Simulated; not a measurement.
# Br2Bi4O8Sm2, r2SCAN: a self-consistent calculation at fixed positions

Program: an electronic-structure code (development build), plane waves with its own PAW datasets. The cell is a slab in vacuum. It was generated, and needn't be a real material.

## Input

Lengths are in Å, energies in eV and positions fractional. Keys for the starting density, mixing and convergence are left out.

```yaml
crystal:
  lattice:
    - [9.23213, 0.0, 0.0]
    - [-0.014781, -3.917902, 0.0]
    - [0.0, 0.0, 23.35596306]
  atoms:
    - { symbol: Br, position: [0.467538, 0.961667, 0.3698713] }
    - { symbol: Br, position: [0.493261, 0.974187, 0.54159314] }
    - { symbol: Bi, position: [0.730885, 0.479003, 0.45613466] }
    - { symbol: Bi, position: [0.734676, 0.578748, 0.61068904] }
    - { symbol: Bi, position: [0.255665, 0.510835, 0.46263203] }
    - { symbol: Bi, position: [0.276432, 0.464723, 0.61890432] }
    - { symbol: O, position: [0.867033, 0.919506, 0.45451906] }
    - { symbol: O, position: [0.89196, 0.936945, 0.63606724] }
    - { symbol: O, position: [0.857742, 0.454175, 0.36393276] }
    - { symbol: O, position: [0.843627, 0.576493, 0.54242846] }
    - { symbol: O, position: [0.154947, 0.02704, 0.44436182] }
    - { symbol: O, position: [0.132593, 0.958835, 0.61444086] }
    - { symbol: O, position: [0.174181, 0.559814, 0.38442272] }
    - { symbol: O, position: [0.136103, 0.550813, 0.53588447] }
    - { symbol: Sm, position: [0.992705, 0.9149, 0.37984529] }
    - { symbol: Sm, position: [0.004979, 0.008468, 0.53747416] }
kpoints:
  mp_grid: { grid: [2, 5, 1], shift: [0.5, 0.0, 0.0] }
magnetization:
  spin_polarized: false
scf:
  occupations: { method: fermi_dirac }
  lower_state_search: standard
hamiltonian:
  pseudopotentials: { kind: paw }
  xc: r2scan
efield:
  axis: 3
  dipole_correction: true
  amplitude: 0.26
basis:
  ecutwfc: 500
```

## Result

- Free energy: -76286.1385 eV per cell, -4767.8837 eV per atom (its zero depends on the PAW datasets)
- Energy extrapolated to zero smearing: -76285.8219 eV per cell
- Valence electrons: 154
- k-points at the start of the run: 5
- Spin: not polarised

Electrons near each atom are the smooth valence density's integral over a sphere (radii in Å: Br 1.40, Bi 1.40, O 0.95, Sm 1.40). The spheres may overlap, only waves up to 11 Å⁻¹ are summed, and the values aren't ionic charges.

| Atom | Electrons |
|---|---|
| Br 1 | 5.96 |
| Br 2 | 6.07 |
| Bi 3 | 12.60 |
| Bi 4 | 13.05 |
| Bi 5 | 13.10 |
| Bi 6 | 12.56 |
| O 7 | 5.79 |
| O 8 | 5.54 |
| O 9 | 5.57 |
| O 10 | 5.87 |
| O 11 | 5.77 |
| O 12 | 5.60 |
| O 13 | 5.71 |
| O 14 | 5.81 |
| Sm 15 | 13.92 |
| Sm 16 | 13.90 |

Long-wave Fourier components of the smooth valence density, as its integral over the cell times exp(-iG·r), in electrons:

| h k l | d, Å | Re | Im |
|---|---|---|---|
| 0 0 1 | 23.356 | -129 | 0.62 |
| 0 0 2 | 11.678 | 67.7 | -1.03 |
| 1 0 0 | 9.232 | 40.1 | -2.72 |
| 1 0 1 | 8.586 | -33.7 | -1.47 |
| 1 0 -1 | 8.586 | -33.6 | 6.70 |
| 0 0 3 | 7.785 | -4.35 | 0.67 |
| 1 0 2 | 7.242 | 18.6 | 3.46 |
| 1 0 -2 | 7.242 | 17.2 | -7.66 |
| 1 0 3 | 5.952 | -3.10 | -2.05 |
| 1 0 -3 | 5.952 | 0.53 | 3.87 |
| 0 0 4 | 5.839 | -31.3 | 1.10 |
| 1 0 4 | 4.935 | -5.58 | -2.45 |
| 1 0 -4 | 4.935 | -10.7 | 3.89 |
| 0 0 5 | 4.671 | 30.7 | -4.16 |

This state isn't known to be the ground state.
